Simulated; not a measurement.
# Sn2H2Ga, a composed functional: a self-consistent calculation at fixed positions

Program: an electronic-structure code (development build), plane waves with its own PAW datasets. The cell is a known structure type with other elements put in, at an estimated volume, with no exact symmetry. It was generated, and needn't be a real material.

## Input

Lengths are in Å, energies in eV and positions fractional. Keys for the starting density, mixing and convergence are left out.

```yaml
crystal:
  lattice:
    - [2.17602102, 3.77935224, 0.00549969]
    - [-2.20519526, 3.79619573, -0.00125181]
    - [0.0072218, 0.00262346, 4.68590472]
  atoms:
    - { symbol: Sn, position: [0.336549, 0.333101, 0.46561] }
    - { symbol: Sn, position: [0.667376, 0.662892, 0.525643] }
    - { symbol: H, position: [0.336814, 0.329843, 0.107514] }
    - { symbol: H, position: [0.662273, 0.665114, 0.892016] }
    - { symbol: Ga, position: [0.999941, 0.001535, 0.996927] }
kpoints:
  mp_grid: { grid: [5, 5, 4], shift: [0.0, 0.0, 0.5] }
magnetization:
  spin_polarized: false
scf:
  occupations: { method: cold, width: 0.081 }
  lower_state_search: "off"
hamiltonian:
  pseudopotentials: { kind: paw }
  xc:
    exchange: { pbe: { weight: 1.0, kappa: 0.621, mu: 0.1446 } }
    correlation: pbe
basis:
  ecutwfc: 420
```

## Result

- Free energy: -15688.4054 eV per cell, -3137.6811 eV per atom (its zero depends on the PAW datasets)
- Energy extrapolated to zero smearing: -15688.4053 eV per cell
- Valence electrons: 43
- k-points at the start of the run: 50
- Spin: not polarised

Electrons near each atom are the smooth valence density's integral over a sphere (radii in Å: Sn 1.40, H 0.66, Ga 1.40). The spheres may overlap, only waves up to 11 Å⁻¹ are summed, and the values aren't ionic charges.

| Atom | Electrons |
|---|---|
| Sn 1 | 12.75 |
| Sn 2 | 12.72 |
| H 3 | 0.67 |
| H 4 | 0.65 |
| Ga 5 | 11.64 |

Long-wave Fourier components of the smooth valence density, as its integral over the cell times exp(-iG·r), in electrons:

| h k l | d, Å | Re | Im |
|---|---|---|---|
| 0 0 1 | 4.686 | -9.17 | -0.37 |
| 0 1 0 | 3.805 | -0.57 | -0.23 |
| 1 1 0 | 3.788 | -0.03 | -0.11 |
| 1 0 0 | 3.780 | -0.54 | 0.12 |
| 0 1 -1 | 2.957 | 19.8 | -0.41 |
| 0 1 1 | 2.951 | 13.1 | 0.28 |
| 1 1 1 | 2.947 | 19.4 | 0.38 |
| 1 0 1 | 2.947 | 13.1 | 0.25 |
| 1 1 -1 | 2.944 | 12.7 | -0.41 |
| 1 0 -1 | 2.937 | 19.6 | -0.59 |
| 0 0 2 | 2.343 | 19.8 | 0.95 |
| 1 2 0 | 2.195 | 20.2 | 0.05 |
| 1 -1 0 | 2.191 | 20.1 | -0.23 |
| 2 1 0 | 2.180 | 20.0 | -0.18 |

This state isn't known to be the ground state.
